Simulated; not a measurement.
# Se2Ta, a composed functional: a self-consistent calculation at fixed positions

Program: an electronic-structure code (development build), plane waves with its own PAW datasets. The cell is a known structure type with other elements put in, at an estimated volume. It was generated, and needn't be a real material.

## Input

Lengths are in Å, energies in eV and positions fractional. Keys for the starting density, mixing and convergence are left out.

```yaml
crystal:
  lattice:
    - [0.912616, -3.384663, 0.0]
    - [0.912616, -1.569293, -2.998875]
    - [6.732722, 0.0, 0.0]
  atoms:
    - { symbol: Se, position: [0.75, 0.75, 0.75] }
    - { symbol: Se, position: [0.25, 0.25, 0.25] }
    - { symbol: Ta, position: [0.0, 0.0, 0.0] }
kpoints:
  mp_grid: { grid: [6, 6, 3], shift: [0.0, 0.0, 0.5] }
magnetization:
  spin_polarized: false
scf:
  occupations: { method: fermi_dirac }
  lower_state_search: "off"
hamiltonian:
  pseudopotentials: { kind: paw }
  xc: { exchange: r2scan, correlation: pbe }
basis:
  ecutwfc: 500
```

## Result

- Free energy: -20900.3237 eV per cell, -6966.7746 eV per atom (its zero depends on the PAW datasets)
- Energy extrapolated to zero smearing: -20900.2906 eV per cell
- Valence electrons: 45
- k-points at the start of the run: 34
- Spin: not polarised

Electrons near each atom are the smooth valence density's integral over a sphere (radii in Å: Se 1.40, Ta 1.40). The spheres may overlap, only waves up to 11 Å⁻¹ are summed, and the values aren't ionic charges.

| Atom | Electrons |
|---|---|
| Se 1 | 15.24 |
| Se 2 | 15.24 |
| Ta 3 | 11.19 |

Long-wave Fourier components of the smooth valence density, as its integral over the cell times exp(-iG·r), in electrons:

| h k l | d, Å | Re | Im |
|---|---|---|---|
| 0 0 1 | 6.421 | 10.9 | 0.00 |
| 0 0 2 | 3.211 | -15.8 | 0.00 |
| 0 1 0 | 2.999 | 6.51 | 0.00 |
| 1 0 0 | 2.999 | 6.51 | 0.00 |
| 1 1 1 | 2.999 | 6.52 | 0.00 |
| 0 1 1 | 2.896 | -15.1 | 0.00 |
| 1 0 1 | 2.896 | -15.1 | 0.00 |
| 1 1 0 | 2.896 | -15.1 | 0.00 |
| 1 1 2 | 2.568 | 24.8 | 0.00 |
| 0 1 -1 | 2.568 | 24.8 | 0.00 |
| 1 0 -1 | 2.568 | 24.8 | 0.00 |
| 0 1 2 | 2.385 | 4.65 | 0.00 |
| 1 0 2 | 2.385 | 4.65 | 0.00 |
| 1 1 -1 | 2.385 | 4.65 | 0.00 |

This state isn't known to be the ground state.
